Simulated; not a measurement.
# SbSc, PBE0 with spin-orbit coupling: a self-consistent calculation at fixed positions

Program: an electronic-structure code (development build), plane waves with its own PAW datasets. The cell is a known structure type with other elements put in, then strained and with its atoms displaced. It was generated, and needn't be a real material.

## Input

Lengths are in Å, energies in eV and positions fractional. Keys for the starting density, mixing and convergence are left out.

```yaml
crystal:
  lattice:
    - [0.006635, 2.938583, 3.021816]
    - [2.8998, 0.098478, 2.929972]
    - [2.976323, 2.923263, 0.021955]
  atoms:
    - { symbol: Sb, position: [0.48761, 0.525145, 0.495462] }
    - { symbol: Sc, position: [0.000957, 0.957883, 0.065148] }
kpoints:
  mp_grid: { grid: [3, 3, 3], shift: [0, 0, 0] }
magnetization:
  noncollinear: true
  spin_orbit: true
scf:
  occupations: { method: fermi_dirac }
hamiltonian:
  pseudopotentials: { kind: paw_fr }
  xc: pbe0
basis:
  ecutwfc: 420
```

## Result

The hybrid ran on the mesh above. Its free energy and density were then corrected to a 5×6×5 mesh, by adding the change that a PBE run showed between the two meshes.

- Free energy: -8623.8636 eV per cell, -4311.9318 eV per atom (its zero depends on the PAW datasets)
- Valence electrons: 26
- k-points at the start of the run: 14
- Spin: spinor wavefunctions, with every site's spin moment under 0.01 μB

Electrons near each atom are the smooth valence density's integral over a sphere (radii in Å: Sb 1.40, Sc 1.40). The spheres may overlap, only waves up to 11 Å⁻¹ are summed, and the values aren't ionic charges.

| Atom | Electrons |
|---|---|
| Sb 1 | 13.38 |
| Sc 2 | 9.45 |

Long-wave Fourier components of the smooth valence density, as the integral over the cell of the density times exp(-iG·r), in electrons:

| h k l | d, Å | Re | Im |
|---|---|---|---|
| 1 1 1 | 3.429 | -3.08 | -0.54 |
| 1 0 0 | 3.416 | -2.98 | -0.82 |
| 0 0 1 | 3.393 | -3.56 | -3.05 |
| 0 1 0 | 3.276 | -3.02 | 3.30 |
| 1 1 0 | 2.962 | 14.7 | 0.88 |
| 0 1 1 | 2.933 | 14.7 | -2.01 |
| 1 0 1 | 2.879 | 14.0 | -1.49 |
| 1 0 -1 | 2.110 | 10.2 | 2.02 |
| 2 1 1 | 2.107 | 10.4 | -0.50 |
| 1 1 2 | 2.086 | 9.72 | -2.41 |
| 1 2 1 | 2.059 | 10.1 | -0.78 |
| 1 -1 0 | 2.025 | 9.69 | 0.27 |
| 0 1 -1 | 2.025 | 9.03 | 1.48 |
| 2 1 0 | 1.807 | -1.66 | 0.85 |

This state isn't known to be the ground state.
